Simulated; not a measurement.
# P2Cu3K3, a composed functional: a self-consistent calculation at fixed positions

Program: an electronic-structure code (development build), plane waves with its own PAW datasets. The cell is disordered. It was generated, and needn't be a real material.

## Input

Lengths are in Å, energies in eV and positions fractional. Keys for the starting density, mixing and convergence are left out.

```yaml
crystal:
  lattice:
    - [5.762924, 0.438601, -0.251041]
    - [0.883441, 5.882553, -0.684993]
    - [-0.229495, -0.65642, 5.962899]
  atoms:
    - { symbol: P, position: [0.640999, 0.745916, 0.302561] }
    - { symbol: P, position: [0.175538, 0.63929, 0.667138] }
    - { symbol: Cu, position: [0.533699, 0.502385, 0.933188] }
    - { symbol: Cu, position: [0.985778, 0.31697, 0.988751] }
    - { symbol: Cu, position: [0.343024, 0.212436, 0.275891] }
    - { symbol: K, position: [0.809484, 0.33254, 0.495537] }
    - { symbol: K, position: [0.116498, 0.783932, 0.222282] }
    - { symbol: K, position: [0.414698, 0.026569, 0.716984] }
kpoints:
  mp_grid: { grid: [3, 3, 3], shift: [0.0, 0.0, 0.5] }
magnetization:
  spin_polarized: false
scf:
  occupations: { method: fermi_dirac }
  lower_state_search: "off"
hamiltonian:
  pseudopotentials: { kind: paw }
  xc: { exchange: { rpw86: 0.79, b88: 0.21 }, correlation: vwn5 }
basis:
  ecutwfc: 420
```

## Result

- Free energy: -26328.3488 eV per cell, -3291.0436 eV per atom (its zero depends on the PAW datasets)
- Energy extrapolated to zero smearing: -26328.2548 eV per cell
- Valence electrons: 94
- k-points at the start of the run: 14
- Spin: not polarised

Electrons near each atom are the smooth valence density's integral over a sphere (radii in Å: P 1.39, Cu 1.40, K 1.40). The spheres may overlap, only waves up to 11 Å⁻¹ are summed, and the values aren't ionic charges.

| Atom | Electrons |
|---|---|
| P 1 | 4.28 |
| P 2 | 4.22 |
| Cu 3 | 18.32 |
| Cu 4 | 18.25 |
| Cu 5 | 18.20 |
| K 6 | 7.94 |
| K 7 | 7.98 |
| K 8 | 7.95 |

Long-wave Fourier components of the smooth valence density, as its integral over the cell times exp(-iG·r), in electrons:

| h k l | d, Å | Re | Im |
|---|---|---|---|
| 0 0 1 | 5.842 | 19.9 | -9.56 |
| 0 1 0 | 5.699 | -18.0 | -26.2 |
| 1 0 0 | 5.630 | -8.17 | -11.7 |
| 0 1 -1 | 4.598 | -12.6 | 0.18 |
| 1 1 0 | 4.513 | -2.78 | -16.7 |
| 1 0 -1 | 4.138 | 14.0 | 4.91 |
| 1 1 -1 | 3.979 | 0.37 | -27.7 |
| 1 0 1 | 3.975 | -8.49 | -2.00 |
| 0 1 1 | 3.704 | -25.6 | -14.7 |
| 1 -1 0 | 3.637 | 4.78 | -8.41 |
| 1 1 1 | 3.268 | 18.8 | -0.99 |
| 1 -1 1 | 3.252 | -0.29 | 2.93 |
| 1 -1 -1 | 2.946 | 20.6 | 20.1 |
| 0 0 2 | 2.921 | 3.79 | 13.6 |

This state isn't known to be the ground state.
